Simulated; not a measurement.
# Ti3Au6, PBE: a self-consistent calculation at fixed positions

Program: an electronic-structure code (development build), plane waves with its own PAW datasets. The cell is a crystal's, with a point defect. It was generated, and needn't be a real material.

## Input

Lengths are in Å, energies in eV and positions fractional. Keys for the starting density, mixing and convergence are left out.

```yaml
crystal:
  lattice:
    - [3.343849, 6.046668, -0.023619]
    - [-3.670714, 6.235383, -0.225242]
    - [0.10236, -0.072943, 3.603505]
  atoms:
    - { symbol: Ti, position: [0.556881, 0.418325, 0.482788] }
    - { symbol: Au, position: [0.432556, 0.947661, 0.48733] }
    - { symbol: Ti, position: [0.044158, 0.553488, 0.539935] }
    - { symbol: Au, position: [0.229855, 0.749843, 0.048911] }
    - { symbol: Au, position: [0.716169, 0.00307, 0.991065] }
    - { symbol: Au, position: [0.020772, 0.222529, 0.019898] }
    - { symbol: Au, position: [0.991851, 0.01352, 0.540166] }
    - { symbol: Ti, position: [0.372595, 0.316957, 0.968947] }
    - { symbol: Au, position: [0.612086, 0.716469, 0.989752] }
kpoints:
  mp_grid: { grid: [3, 3, 5], shift: [0.0, 0.0, 0.5] }
magnetization:
  spin_polarized: false
scf:
  occupations: { method: fermi_dirac }
  lower_state_search: "off"
hamiltonian:
  pseudopotentials: { kind: paw }
  xc: pbe
basis:
  ecutwfc: 420
```

## Result

- Free energy: -86389.5212 eV per cell, -9598.8357 eV per atom (its zero depends on the PAW datasets)
- Energy extrapolated to zero smearing: -86389.3601 eV per cell
- Valence electrons: 150
- k-points at the start of the run: 23
- Spin: not polarised

Electrons near each atom are the smooth valence density's integral over a sphere (radii in Å: Ti 1.40, Au 1.40). The spheres may overlap, only waves up to 11 Å⁻¹ are summed, and the values aren't ionic charges.

| Atom | Electrons |
|---|---|
| Ti 1 | 10.83 |
| Au 2 | 18.31 |
| Ti 3 | 10.64 |
| Au 4 | 18.22 |
| Au 5 | 18.19 |
| Au 6 | 18.14 |
| Au 7 | 18.51 |
| Ti 8 | 11.34 |
| Au 9 | 18.46 |

Long-wave Fourier components of the smooth valence density, as its integral over the cell times exp(-iG·r), in electrons:

| h k l | d, Å | Re | Im |
|---|---|---|---|
| 0 1 0 | 6.219 | 25.5 | 9.05 |
| 1 1 0 | 6.131 | 8.58 | -7.61 |
| 1 0 0 | 5.947 | -3.15 | -4.35 |
| 1 2 0 | 3.612 | 9.42 | -5.77 |
| 0 0 1 | 3.597 | 18.5 | 0.94 |
| 1 -1 0 | 3.499 | 3.08 | 23.0 |
| 2 1 0 | 3.453 | 15.0 | -9.09 |
| 0 1 -1 | 3.211 | -3.72 | 2.25 |
| 1 1 -1 | 3.156 | 0.71 | 4.14 |
| 1 0 1 | 3.118 | -7.84 | 7.89 |
| 0 2 0 | 3.109 | 3.85 | 3.26 |
| 2 2 0 | 3.066 | -1.32 | 8.87 |
| 1 1 1 | 3.052 | -6.91 | -2.47 |
| 1 0 -1 | 3.040 | -0.46 | 2.38 |

This state isn't known to be the ground state.
